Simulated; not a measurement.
# Cu3Dy3Ga2B, PBE +U: a self-consistent calculation at fixed positions

Program: an electronic-structure code (development build), plane waves with its own PAW datasets. The cell is a crystal's, with a point defect. It was generated, and needn't be a real material.

## Input

Lengths are in Å, energies in eV and positions fractional. Keys for the starting density, mixing and convergence are left out.

```yaml
crystal:
  lattice:
    - [3.465224, 5.608421, -0.018088]
    - [-3.471319, 5.61194, -0.012816]
    - [-0.003117, -0.010548, 3.923094]
  atoms:
    - { symbol: Cu, position: [0.332292, 0.337745, 0.503726] }
    - { symbol: Cu, position: [0.678352, 0.665609, 0.488178] }
    - { symbol: Cu, position: [0.004582, 0.000787, 0.983956] }
    - { symbol: Dy, position: [0.580816, 0.423518, 0.990867] }
    - { symbol: Dy, position: [0.422886, 0.007391, 0.996094] }
    - { symbol: Dy, position: [0.008461, 0.579827, 0.00553] }
    - { symbol: Ga, position: [0.239731, 0.756601, 0.479921] }
    - { symbol: Ga, position: [0.758855, 0.992384, 0.496582] }
    - { symbol: B, position: [0.992529, 0.247005, 0.487796] }
kpoints:
  mp_grid: { grid: [3, 3, 5], shift: [0.5, 0.5, 0.0] }
magnetization:
  spin_polarized: false
scf:
  occupations: { method: fermi_dirac, width: 0.0569 }
hamiltonian:
  pseudopotentials: { kind: paw }
  xc: pbe
  hubbard:
    projectors: atomic
    sites:
      - { species: Cu, l: d, u_eff: 4.06 }
      - { species: Dy, l: f, u_eff: 2.24 }
basis:
  ecutwfc: 420
```

## Result

- Free energy: -59398.1199 eV per cell, -6599.7911 eV per atom (its zero depends on the PAW datasets)
- Energy extrapolated to zero smearing: -59398.0649 eV per cell
- Valence electrons: 146
- k-points at the start of the run: 23
- Spin: not polarised

Electrons near each atom are the smooth valence density's integral over a sphere (radii in Å: Cu 1.40, Dy 1.40, Ga 1.40, B 1.15). The spheres may overlap, only waves up to 11 Å⁻¹ are summed, and the values aren't ionic charges.

| Atom | Electrons |
|---|---|
| Cu 1 | 18.79 |
| Cu 2 | 18.76 |
| Cu 3 | 18.77 |
| Dy 4 | 18.02 |
| Dy 5 | 18.00 |
| Dy 6 | 18.03 |
| Ga 7 | 12.21 |
| Ga 8 | 12.22 |
| B 9 | 2.25 |

Eigenvalues of the Hubbard occupation matrices (for one spin):

- Cu 1 3d: 0.98 0.99 0.99 0.99 0.99
- Cu 2 3d: 0.98 0.99 0.99 0.99 0.99
- Cu 3 3d: 0.98 0.98 0.99 0.99 0.99
- Dy 4 4f: 0.01 0.02 0.85 0.99 0.99 0.99 0.99
- Dy 5 4f: 0.01 0.02 0.86 0.98 0.99 0.99 0.99
- Dy 6 4f: 0.01 0.02 0.86 0.98 0.98 0.99 0.99

Long-wave Fourier components of the smooth valence density, as its integral over the cell times exp(-iG·r), in electrons:

| h k l | d, Å | Re | Im |
|---|---|---|---|
| 0 1 0 | 5.903 | -1.60 | 9.35 |
| 1 0 0 | 5.897 | -8.07 | -0.41 |
| 1 1 0 | 5.610 | -1.83 | 10.9 |
| 0 0 1 | 3.923 | 6.02 | -0.17 |
| 1 -1 0 | 3.468 | 20.6 | -15.4 |
| 1 2 0 | 3.293 | 25.7 | -6.05 |
| 2 1 0 | 3.291 | 22.2 | 11.6 |
| 1 0 -1 | 3.273 | 16.2 | -1.68 |
| 0 1 -1 | 3.270 | 7.54 | -10.6 |
| 0 1 1 | 3.265 | 13.5 | -7.20 |
| 1 0 1 | 3.260 | 16.5 | -1.28 |
| 1 1 -1 | 3.223 | 11.7 | -10.0 |
| 1 1 1 | 3.207 | 10.4 | -6.74 |
| 0 2 0 | 2.951 | 25.9 | 0.28 |

A later search on this cell and these settings reached a state 1.1 meV per atom lower, so the state above isn't the ground state.
